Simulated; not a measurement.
# F12Pd2K4, r2SCAN: a self-consistent calculation at fixed positions

Program: an electronic-structure code (development build), plane waves with its own PAW datasets. The cell is disordered. It was generated, and needn't be a real material.

## Input

Lengths are in Å, energies in eV and positions fractional. Keys for the starting density, mixing and convergence are left out.

```yaml
crystal:
  lattice:
    - [5.565697, 0.641486, 1.020272]
    - [-1.254197, 7.475323, 0.698354]
    - [-1.071512, 1.036918, 6.213011]
  atoms:
    - { symbol: F, position: [0.693518, 0.899176, 0.233542] }
    - { symbol: F, position: [0.90745, 0.064532, 0.179184] }
    - { symbol: F, position: [0.93872, 0.127994, 0.484602] }
    - { symbol: F, position: [0.9538, 0.266372, 0.231344] }
    - { symbol: F, position: [0.178298, 0.404089, 0.263154] }
    - { symbol: F, position: [0.171101, 0.412811, 0.634433] }
    - { symbol: F, position: [0.018771, 0.007877, 0.798917] }
    - { symbol: F, position: [0.582846, 0.624632, 0.789384] }
    - { symbol: F, position: [0.824611, 0.10563, 0.921269] }
    - { symbol: F, position: [0.647821, 0.941505, 0.871784] }
    - { symbol: F, position: [0.056096, 0.256997, 0.857596] }
    - { symbol: F, position: [0.325416, 0.523138, 0.404579] }
    - { symbol: Pd, position: [0.211224, 0.757241, 0.508651], spin: 1.0 }
    - { symbol: Pd, position: [0.771666, 0.856159, 0.579474], spin: 1.0 }
    - { symbol: K, position: [0.264086, 0.738671, 0.014256] }
    - { symbol: K, position: [0.47918, 0.296018, 0.999045] }
    - { symbol: K, position: [0.782752, 0.52873, 0.371258] }
    - { symbol: K, position: [0.385747, 0.138493, 0.551821] }
kpoints:
  mp_grid: { grid: [3, 3, 3], shift: [0.0, 0.0, 0.5] }
magnetization:
  spin_polarized: true
scf:
  occupations: { method: fermi_dirac, width: 0.0177 }
hamiltonian:
  pseudopotentials: { kind: paw }
  xc: r2scan
basis:
  ecutwfc: 500
```

## Result

- Free energy: -29832.9488 eV per cell, -1657.3860 eV per atom (its zero depends on the PAW datasets)
- Energy extrapolated to zero smearing: -29832.9480 eV per cell
- Valence electrons: 156
- k-points at the start of the run: 14
- Spin: collinear
- Total spin moment of the cell: about 2.0 μB

Electrons near each atom are the smooth valence density's integral over a sphere (radii in Å: F 0.96, Pd 1.40, K 1.40). The spheres may overlap, only waves up to 11 Å⁻¹ are summed, and the values aren't ionic charges. The spin moments are the program's own, from other spheres that don't overlap.

| Atom | Electrons | Spin moment, μB |
|---|---|---|
| F 1 | 6.68 | 0.30 |
| F 2 | 6.66 | 0.66 |
| F 3 | 6.63 | -0.43 |
| F 4 | 6.67 | -0.43 |
| F 5 | 6.70 | -0.38 |
| F 6 | 6.65 | -0.34 |
| F 7 | 6.69 | 0.24 |
| F 8 | 6.70 | 0.06 |
| F 9 | 6.66 | 0.83 |
| F 10 | 6.71 | 0.26 |
| F 11 | 6.66 | -0.02 |
| F 12 | 6.76 | -0.13 |
| Pd 13 | 17.03 | 0.43 |
| Pd 14 | 17.03 | 0.80 |
| K 15 | 7.88 | 0.00 |
| K 16 | 7.84 | 0.00 |
| K 17 | 7.85 | 0.00 |
| K 18 | 7.88 | 0.00 |

Long-wave Fourier components of the smooth valence density, as its integral over the cell times exp(-iG·r), in electrons:

| h k l | d, Å | Re | Im |
|---|---|---|---|
| 0 1 0 | 7.309 | 16.4 | 4.89 |
| 0 0 1 | 6.136 | -21.8 | 5.78 |
| 1 0 0 | 5.687 | 18.5 | 2.15 |
| 0 1 1 | 5.513 | -1.96 | -7.61 |
| 1 -1 0 | 4.586 | 14.6 | 45.9 |
| 1 1 0 | 4.396 | 8.93 | 14.6 |
| 1 0 1 | 4.256 | -8.61 | 4.55 |
| 0 1 -1 | 4.165 | 13.8 | -32.4 |
| 1 0 -1 | 4.091 | -5.97 | 15.2 |
| 1 1 1 | 3.963 | 8.83 | -9.89 |
| 1 -1 -1 | 3.953 | -4.30 | -7.52 |
| 0 2 0 | 3.654 | -6.41 | 6.85 |
| 0 2 1 | 3.611 | 2.57 | -8.26 |
| 1 -1 1 | 3.446 | 1.96 | 16.4 |

This state isn't known to be the ground state.
